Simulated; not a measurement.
# Pt2Bi4, PBE: a self-consistent calculation at fixed positions

Program: an electronic-structure code (development build), plane waves with its own PAW datasets. The cell is a known structure type with other elements put in, at an estimated volume. It was generated, and needn't be a real material.

## Input

Lengths are in Å, energies in eV and positions fractional. Keys for the starting density, mixing and convergence are left out.

```yaml
crystal:
  lattice:
    - [0.0, 0.0, 5.75401]
    - [3.526851, -3.526851, 2.877005]
    - [3.526851, 3.526851, -2.877005]
  atoms:
    - { symbol: Pt, position: [0.25, 0.0, 0.0] }
    - { symbol: Pt, position: [0.75, 0.0, 0.0] }
    - { symbol: Bi, position: [0.6608, 0.5, 0.8216] }
    - { symbol: Bi, position: [0.1608, 0.1784, 0.5] }
    - { symbol: Bi, position: [0.3392, 0.5, 0.1784] }
    - { symbol: Bi, position: [0.8392, 0.8216, 0.5] }
kpoints:
  mp_grid: { grid: [4, 4, 4], shift: [0.0, 0.5, 0.5] }
magnetization:
  spin_polarized: false
scf:
  occupations: { method: cold, width: 0.0174 }
  lower_state_search: "off"
hamiltonian:
  pseudopotentials: { kind: paw }
  xc: pbe
basis:
  ecutwfc: 420
```

## Result

- Free energy: -74632.8045 eV per cell, -12438.8007 eV per atom (its zero depends on the PAW datasets)
- Energy extrapolated to zero smearing: -74632.8043 eV per cell
- Valence electrons: 96
- k-points at the start of the run: 11
- Spin: not polarised

Electrons near each atom are the smooth valence density's integral over a sphere (radii in Å: Pt 1.40, Bi 1.40). The spheres may overlap, only waves up to 11 Å⁻¹ are summed, and the values aren't ionic charges.

| Atom | Electrons |
|---|---|
| Pt 1 | 16.95 |
| Pt 2 | 16.95 |
| Bi 3 | 12.80 |
| Bi 4 | 12.80 |
| Bi 5 | 12.80 |
| Bi 6 | 12.80 |

Long-wave Fourier components of the smooth valence density, as its integral over the cell times exp(-iG·r), in electrons:

| h k l | d, Å | Re | Im |
|---|---|---|---|
| 0 0 1 | 4.988 | 16.7 | 0.00 |
| 0 1 0 | 4.988 | 16.7 | 0.00 |
| 0 1 -1 | 3.527 | 8.87 | 0.00 |
| 0 1 1 | 3.527 | 8.87 | 0.00 |
| 2 1 -1 | 2.877 | 9.15 | 0.00 |
| 1 0 1 | 2.766 | -21.9 | 0.00 |
| 1 0 -2 | 2.766 | 21.9 | 0.00 |
| 1 1 1 | 2.766 | 21.9 | 0.00 |
| 1 1 -2 | 2.766 | -21.9 | 0.00 |
| 1 2 -1 | 2.766 | 21.9 | 0.00 |
| 1 -1 0 | 2.766 | 21.9 | 0.00 |
| 1 2 0 | 2.766 | -21.9 | 0.00 |
| 1 -1 -1 | 2.766 | -21.9 | 0.00 |
| 0 0 2 | 2.494 | 22.5 | 0.00 |

This state isn't known to be the ground state.
